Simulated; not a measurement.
# CoMn, PBE: a self-consistent calculation at fixed positions

Program: an electronic-structure code (development build), plane waves with its own PAW datasets. The cell is a known structure type with other elements put in, at an estimated volume. It was generated, and needn't be a real material.

## Input

Lengths are in Å, energies in eV and positions fractional. Keys for the starting density, mixing and convergence are left out.

```yaml
crystal:
  lattice:
    - [2.97913041, 0.0, 0.0]
    - [0.0, 2.97913041, 0.0]
    - [0.0, 0.0, 2.97913041]
  atoms:
    - { symbol: Co, position: [0.0, 0.0, 0.0], spin: 1.67, spin_axis: [0.0, 0.0, 1.0] }
    - { symbol: Mn, position: [0.5, 0.5, 0.5], spin: 2.5, spin_axis: [1.0, 0.0, 0.0] }
kpoints:
  mp_grid: { grid: [6, 6, 6], shift: [0.5, 0.5, 0.5] }
magnetization:
  noncollinear: true
  spin_orbit: false
scf:
  occupations: { method: fermi_dirac, width: 0.0555 }
hamiltonian:
  pseudopotentials: { kind: paw }
  xc: pbe
basis:
  ecutwfc: 420
```

## Result

The moments were held by a constraint that the input above leaves out: spin_locking {"lock_directions": true}.

- Free energy: -9024.6159 eV per cell, -4512.3080 eV per atom (its zero depends on the PAW datasets)
- Energy extrapolated to zero smearing: -9024.6042 eV per cell
- Valence electrons: 32
- k-points at the start of the run: 10
- Spin: spinor wavefunctions
- Total spin moment of the cell: about (3.4, 0.0, 1.1) μB

Electrons near each atom are the smooth valence density's integral over a sphere (radii in Å: Co 1.39, Mn 1.40). The spheres may overlap, only waves up to 11 Å⁻¹ are summed, and the values aren't ionic charges. The spin moments are the program's own, under a smooth weight round each atom that overlaps its neighbours', so an atom can show some of a neighbour's spin and they needn't add up to the total.

| Atom | Electrons | Spin moment (x, y, z), μB |
|---|---|---|
| Co 1 | 16.72 | 0.08, 0.00, 1.13 |
| Mn 2 | 14.49 | 3.14, 0.00, 0.00 |

Long-wave Fourier components of the smooth valence density, as its integral over the cell times exp(-iG·r), in electrons:

| h k l | d, Å | Re | Im |
|---|---|---|---|
| 0 0 1 | 2.979 | 2.22 | 0.00 |
| 0 1 0 | 2.979 | 2.22 | 0.00 |
| 1 0 0 | 2.979 | 2.22 | 0.00 |
| 0 1 1 | 2.107 | 17.8 | 0.00 |
| 0 1 -1 | 2.107 | 17.8 | 0.00 |
| 1 0 1 | 2.107 | 17.8 | 0.00 |
| 1 0 -1 | 2.107 | 17.8 | 0.00 |
| 1 1 0 | 2.107 | 17.8 | 0.00 |
| 1 -1 0 | 2.107 | 17.8 | 0.00 |
| 1 1 1 | 1.720 | 1.93 | 0.00 |
| 1 1 -1 | 1.720 | 1.93 | 0.00 |
| 1 -1 1 | 1.720 | 1.93 | 0.00 |
| 1 -1 -1 | 1.720 | 1.93 | 0.00 |
| 0 0 2 | 1.490 | 12.2 | 0.00 |
